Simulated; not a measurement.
# La2Au2Sb2, PBEsol: a self-consistent calculation at fixed positions

Program: an electronic-structure code (development build), plane waves with its own PAW datasets. The cell is a known structure type with other elements put in, then strained and with its atoms displaced. It was generated, and needn't be a real material.

## Input

Lengths are in Å, energies in eV and positions fractional. Keys for the starting density, mixing and convergence are left out.

```yaml
crystal:
  lattice:
    - [4.496849, 0.00138, 0.006411]
    - [-2.247229, 3.946923, -0.018624]
    - [0.011513, -0.031971, 8.068826]
  atoms:
    - { symbol: La, position: [0.981821, 0.931627, 0.220836] }
    - { symbol: La, position: [0.014934, 0.035184, 0.733394] }
    - { symbol: Au, position: [0.299973, 0.649304, 0.035141] }
    - { symbol: Au, position: [0.730529, 0.344836, 0.549971] }
    - { symbol: Sb, position: [0.341139, 0.691143, 0.452221] }
    - { symbol: Sb, position: [0.687558, 0.310748, 0.961637] }
kpoints:
  mp_grid: { grid: [5, 5, 3], shift: [0.5, 0.0, 0.5] }
magnetization:
  spin_polarized: false
scf:
  occupations: { method: gaussian, width: 0.0686 }
  lower_state_search: "off"
hamiltonian:
  pseudopotentials: { kind: paw }
  xc: pbesol
basis:
  ecutwfc: 420
```

## Result

- Free energy: -51156.8825 eV per cell, -8526.1471 eV per atom (its zero depends on the PAW datasets)
- Energy extrapolated to zero smearing: -51156.8772 eV per cell
- Valence electrons: 90
- k-points at the start of the run: 38
- Spin: not polarised

Electrons near each atom are the smooth valence density's integral over a sphere (radii in Å: La 1.40, Au 1.40, Sb 1.40). The spheres may overlap, only waves up to 11 Å⁻¹ are summed, and the values aren't ionic charges.

| Atom | Electrons |
|---|---|
| La 1 | 8.36 |
| La 2 | 8.34 |
| Au 3 | 18.14 |
| Au 4 | 18.10 |
| Sb 5 | 13.36 |
| Sb 6 | 13.44 |

Long-wave Fourier components of the smooth valence density, as its integral over the cell times exp(-iG·r), in electrons:

| h k l | d, Å | Re | Im |
|---|---|---|---|
| 0 0 1 | 8.069 | 1.37 | 0.90 |
| 0 0 2 | 4.034 | 31.7 | -6.86 |
| 0 1 0 | 3.947 | -13.2 | 0.89 |
| 1 0 0 | 3.909 | -4.45 | 1.64 |
| 1 -1 0 | 3.906 | -21.6 | 2.26 |
| 0 1 -1 | 3.557 | -14.6 | 3.39 |
| 0 1 1 | 3.535 | 13.7 | 3.37 |
| 1 -1 1 | 3.525 | 7.89 | 2.75 |
| 1 0 -1 | 3.519 | 9.96 | -8.77 |
| 1 0 1 | 3.516 | -11.1 | -6.40 |
| 1 -1 -1 | 3.507 | -5.96 | 4.93 |
| 0 1 -2 | 2.833 | -20.7 | -1.79 |
| 1 -1 2 | 2.815 | -30.3 | 3.30 |
| 0 1 2 | 2.811 | -24.5 | 1.01 |

This state isn't known to be the ground state.
